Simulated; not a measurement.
# Se6P2Hg2, a composed functional: a self-consistent calculation at fixed positions

Program: an electronic-structure code (development build), plane waves with its own PAW datasets. The cell is a known structure type with other elements put in, at an estimated volume. It was generated, and needn't be a real material. It carries a charge of +1 e.

## Input

Lengths are in Å, energies in eV and positions fractional. Keys for the starting density, mixing and convergence are left out.

```yaml
crystal:
  lattice:
    - [6.603492, 0.0, 0.0]
    - [-3.221695, 5.776366, 0.0]
    - [-2.035443, -2.067489, 6.944968]
  atoms:
    - { symbol: Se, position: [0.0761, 0.3345, 0.1901] }
    - { symbol: Se, position: [0.9239, 0.6655, 0.8099] }
    - { symbol: Se, position: [0.2883, 0.2543, 0.7368] }
    - { symbol: Se, position: [0.7117, 0.7457, 0.2632] }
    - { symbol: Se, position: [0.5024, 0.1401, 0.2804] }
    - { symbol: Se, position: [0.4976, 0.8599, 0.7196] }
    - { symbol: P, position: [0.4546, 0.4375, 0.3312] }
    - { symbol: P, position: [0.5454, 0.5625, 0.6688] }
    - { symbol: Hg, position: [0.8822, 0.2511, 0.661] }
    - { symbol: Hg, position: [0.1178, 0.7489, 0.339] }
kpoints:
  mp_grid: { grid: [4, 3, 3], shift: [0.0, 0.0, 0.5] }
magnetization:
  spin_polarized: false
scf:
  occupations: { method: fermi_dirac }
  lower_state_search: "off"
hamiltonian:
  pseudopotentials: { kind: paw }
  xc: { exchange: { rpbe: 0.67, slater: 0.33 }, correlation: pbe }
total_charge: 1
basis:
  ecutwfc: 420
```

## Result

- Free energy: -61478.8316 eV per cell, -6147.8832 eV per atom (its zero depends on the PAW datasets)
- Energy extrapolated to zero smearing: -61478.7284 eV per cell
- Valence electrons: 145
- k-points at the start of the run: 19
- Spin: not polarised

Electrons near each atom are the smooth valence density's integral over a sphere (radii in Å: Se 1.40, P 1.39, Hg 1.40). The spheres may overlap, only waves up to 11 Å⁻¹ are summed, and the values aren't ionic charges.

| Atom | Electrons |
|---|---|
| Se 1 | 14.99 |
| Se 2 | 14.99 |
| Se 3 | 15.00 |
| Se 4 | 15.00 |
| Se 5 | 14.99 |
| Se 6 | 14.99 |
| P 7 | 5.13 |
| P 8 | 5.13 |
| Hg 9 | 18.47 |
| Hg 10 | 18.47 |

Long-wave Fourier components of the smooth valence density, as the integral over the cell of the density times exp(-iG·r), in electrons:

| h k l | d, Å | Re | Im |
|---|---|---|---|
| 0 0 1 | 6.945 | -20.3 | 0.00 |
| 1 -1 0 | 5.669 | -8.36 | 0.00 |
| 0 1 0 | 5.536 | -3.98 | 0.00 |
| 1 0 0 | 5.353 | 8.57 | 0.00 |
| 1 0 -1 | 5.299 | 10.5 | 0.00 |
| 0 1 -1 | 5.095 | -15.8 | 0.00 |
| 1 -1 -1 | 4.629 | 19.4 | 0.00 |
| 1 -1 1 | 4.187 | -0.61 | 0.00 |
| 0 1 1 | 3.829 | 4.01 | 0.00 |
| 1 0 1 | 3.636 | -0.29 | 0.00 |
| 1 0 -2 | 3.586 | -1.29 | 0.00 |
| 0 0 2 | 3.473 | -76.5 | 0.00 |
| 0 1 -2 | 3.413 | 31.7 | 0.00 |
| 1 1 -1 | 3.337 | -33.2 | 0.00 |

This state isn't known to be the ground state.
